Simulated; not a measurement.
# Re8Sc4, a composed functional: a self-consistent calculation at fixed positions

Program: an electronic-structure code (development build), plane waves with its own PAW datasets. The cell is strained, with displaced atoms. It was generated, and needn't be a real material.

## Input

Lengths are in Å, energies in eV and positions fractional. Keys for the starting density, mixing and convergence are left out.

```yaml
crystal:
  lattice:
    - [5.227605, 0.00302, 0.03798]
    - [-2.611187, 4.519441, -0.018391]
    - [0.06191, 0.001127, 8.638699]
  atoms:
    - { symbol: Re, position: [0.005656, 0.994551, 0.991043] }
    - { symbol: Re, position: [0.018097, 0.024715, 0.516942] }
    - { symbol: Sc, position: [0.36305, 0.682576, 0.061881] }
    - { symbol: Sc, position: [0.694251, 0.33905, 0.56701] }
    - { symbol: Sc, position: [0.35775, 0.644895, 0.444099] }
    - { symbol: Sc, position: [0.681214, 0.325288, 0.951281] }
    - { symbol: Re, position: [0.834789, 0.675845, 0.265099] }
    - { symbol: Re, position: [0.200185, 0.846445, 0.740645] }
    - { symbol: Re, position: [0.34399, 0.163451, 0.233405] }
    - { symbol: Re, position: [0.153722, 0.334384, 0.768346] }
    - { symbol: Re, position: [0.80361, 0.172546, 0.241074] }
    - { symbol: Re, position: [0.689334, 0.84857, 0.721674] }
kpoints:
  mp_grid: { grid: [4, 4, 2], shift: [0.0, 0.0, 0.0] }
magnetization:
  spin_polarized: false
scf:
  occupations: { method: methfessel_paxton, width: 0.0164 }
  lower_state_search: "off"
hamiltonian:
  pseudopotentials: { kind: paw }
  xc:
    exchange: { pbe: { weight: 1.0, kappa: 1.043, mu: 0.2132 } }
    correlation: pbe
basis:
  ecutwfc: 420
```

## Result

- Free energy: -95460.1259 eV per cell, -7955.0105 eV per atom (its zero depends on the PAW datasets)
- Energy extrapolated to zero smearing: -95460.1258 eV per cell
- Valence electrons: 164
- k-points at the start of the run: 20
- Spin: not polarised

Electrons near each atom are the smooth valence density's integral over a sphere (radii in Å: Re 1.40, Sc 1.40). The spheres may overlap, only waves up to 11 Å⁻¹ are summed, and the values aren't ionic charges.

| Atom | Electrons |
|---|---|
| Re 1 | 13.91 |
| Re 2 | 14.11 |
| Sc 3 | 9.65 |
| Sc 4 | 9.69 |
| Sc 5 | 9.68 |
| Sc 6 | 9.70 |
| Re 7 | 13.88 |
| Re 8 | 13.99 |
| Re 9 | 13.99 |
| Re 10 | 14.06 |
| Re 11 | 13.96 |
| Re 12 | 14.19 |

Long-wave Fourier components of the smooth valence density, as its integral over the cell times exp(-iG·r), in electrons:

| h k l | d, Å | Re | Im |
|---|---|---|---|
| 0 0 1 | 8.638 | -0.43 | 1.94 |
| 1 0 0 | 4.528 | 14.5 | 2.39 |
| 1 -1 0 | 4.523 | 14.1 | 1.56 |
| 0 1 0 | 4.521 | 19.1 | -2.51 |
| 0 0 2 | 4.319 | -18.8 | -7.07 |
| 1 0 1 | 4.031 | 9.58 | 3.46 |
| 1 -1 1 | 4.027 | -13.0 | -0.86 |
| 0 1 1 | 4.006 | -5.85 | -0.36 |
| 0 1 -1 | 4.005 | 8.53 | -6.21 |
| 1 0 -1 | 3.990 | -10.3 | -7.90 |
| 1 -1 -1 | 3.987 | 8.63 | -2.58 |
| 1 0 2 | 3.145 | 2.52 | 2.52 |
| 1 -1 2 | 3.143 | 2.57 | 3.49 |
| 0 1 2 | 3.123 | -1.86 | -6.60 |

This state isn't known to be the ground state.
